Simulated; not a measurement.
# Ba2I2F2, PBE: a self-consistent calculation at fixed positions

Program: an electronic-structure code (development build), plane waves with its own PAW datasets. The cell is strained, with displaced atoms. It was generated, and needn't be a real material.

## Input

Lengths are in Å, energies in eV and positions fractional. Keys for the starting density, mixing and convergence are left out.

```yaml
crystal:
  lattice:
    - [4.66028, -0.055142, 0.060113]
    - [-0.055142, 4.723725, 0.067059]
    - [0.102841, 0.114724, 8.331701]
  atoms:
    - { symbol: Ba, position: [0.248487, 0.244963, 0.178782] }
    - { symbol: Ba, position: [0.752104, 0.748593, 0.830411] }
    - { symbol: I, position: [0.268381, 0.250555, 0.653891] }
    - { symbol: I, position: [0.749283, 0.751339, 0.354727] }
    - { symbol: F, position: [0.742704, 0.246942, 0.997101] }
    - { symbol: F, position: [0.238734, 0.752767, 0.005086] }
kpoints:
  mp_grid: { grid: [4, 4, 2], shift: [0.5, 0.0, 0.0] }
magnetization:
  spin_polarized: false
scf:
  occupations: { method: fermi_dirac, width: 0.0125 }
  lower_state_search: "off"
hamiltonian:
  pseudopotentials: { kind: paw }
  xc: pbe
basis:
  ecutwfc: 420
```

## Result

- Free energy: -28553.4032 eV per cell, -4758.9005 eV per atom (its zero depends on the PAW datasets)
- Energy extrapolated to zero smearing: -28553.4032 eV per cell
- Valence electrons: 68
- k-points at the start of the run: 16
- Spin: not polarised

Electrons near each atom are the smooth valence density's integral over a sphere (radii in Å: Ba 1.40, I 1.40, F 0.96). The spheres may overlap, only waves up to 11 Å⁻¹ are summed, and the values aren't ionic charges.

| Atom | Electrons |
|---|---|
| Ba 1 | 7.31 |
| Ba 2 | 7.31 |
| I 3 | 15.14 |
| I 4 | 15.14 |
| F 5 | 6.68 |
| F 6 | 6.68 |

Long-wave Fourier components of the smooth valence density, as the integral over the cell of the density times exp(-iG·r), in electrons:

| h k l | d, Å | Re | Im |
|---|---|---|---|
| 0 0 1 | 8.327 | 2.73 | 0.20 |
| 0 1 0 | 4.721 | 0.46 | 0.00 |
| 1 0 0 | 4.658 | -1.31 | 0.10 |
| 0 0 2 | 4.164 | -1.47 | 0.61 |
| 0 1 1 | 4.158 | 11.6 | -0.60 |
| 1 0 1 | 4.111 | 11.8 | -1.48 |
| 0 1 -1 | 4.058 | -11.1 | 0.04 |
| 1 0 -1 | 4.021 | -9.58 | 0.84 |
| 1 -1 0 | 3.357 | 18.7 | -1.95 |
| 1 1 0 | 3.277 | -18.1 | 1.88 |
| 0 1 2 | 3.168 | -25.6 | 1.43 |
| 1 0 2 | 3.145 | -26.1 | 2.49 |
| 1 -1 -1 | 3.115 | -21.3 | -0.41 |
| 1 -1 1 | 3.111 | -19.1 | 0.11 |

This state isn't known to be the ground state.
